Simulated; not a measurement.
# Cs2Cu, a composed functional: a self-consistent calculation at fixed positions

Program: an electronic-structure code (development build), plane waves with its own PAW datasets. The cell is a known structure type with other elements put in, then strained and with its atoms displaced. It was generated, and needn't be a real material.

## Input

Lengths are in Å, energies in eV and positions fractional. Keys for the starting density, mixing and convergence are left out.

```yaml
crystal:
  lattice:
    - [-0.02218, 4.226324, -0.034537]
    - [4.265713, -0.02218, -0.049454]
    - [2.211195, 2.164526, -7.802661]
  atoms:
    - { symbol: Cs, position: [0.345013, 0.378724, 0.259126] }
    - { symbol: Cs, position: [0.651098, 0.604688, 0.729772] }
    - { symbol: Cu, position: [0.000384, 0.996267, 0.007089], spin: 1.0 }
kpoints:
  mp_grid: { grid: [3, 3, 1], shift: [0, 0, 0] }
magnetization:
  spin_polarized: true
scf:
  occupations: { method: fermi_dirac }
  lower_state_search: full
hamiltonian:
  pseudopotentials: { kind: paw }
  xc: { exchange: pbe, correlation: pbe, exx: { coeff: 0.302 } }
basis:
  ecutwfc: 420
```

## Result

The hybrid ran on the mesh above. Its free energy and density were then corrected to a 5×5×3 mesh, by adding the change that a PBE run showed between the two meshes.

- Free energy: -17973.9222 eV per cell, -5991.3074 eV per atom (its zero depends on the PAW datasets)
- Valence electrons: 37
- Spin: collinear, with every site's spin moment under 0.01 μB

Electrons near each atom are the smooth valence density's integral over a sphere (radii in Å: Cs 1.40, Cu 1.40). The spheres may overlap, only waves up to 11 Å⁻¹ are summed, and the values aren't ionic charges.

| Atom | Electrons |
|---|---|
| Cs 1 | 6.68 |
| Cs 2 | 6.69 |
| Cu 3 | 18.22 |

Long-wave Fourier components of the smooth valence density, as its integral over the cell times exp(-iG·r), in electrons:

| h k l | d, Å | Re | Im |
|---|---|---|---|
| 0 0 1 | 7.758 | 17.0 | -0.86 |
| 0 1 1 | 4.137 | 11.0 | -0.82 |
| 1 0 1 | 4.094 | 9.23 | -1.11 |
| 0 1 0 | 4.088 | 9.28 | 0.01 |
| 1 0 0 | 4.060 | 11.0 | -0.11 |
| 0 0 2 | 3.879 | 7.31 | -2.05 |
| 0 1 2 | 3.329 | 21.5 | -0.25 |
| 1 0 2 | 3.299 | 20.3 | -0.98 |
| 0 1 -1 | 3.253 | 20.1 | 1.12 |
| 1 0 -1 | 3.246 | 21.2 | 0.50 |
| 1 -1 0 | 3.018 | 20.6 | -0.61 |
| 1 1 1 | 2.986 | 20.5 | 0.24 |
| 1 -1 -1 | 2.817 | 12.4 | 0.40 |
| 1 1 2 | 2.813 | 13.7 | -1.03 |

This state isn't known to be the ground state.
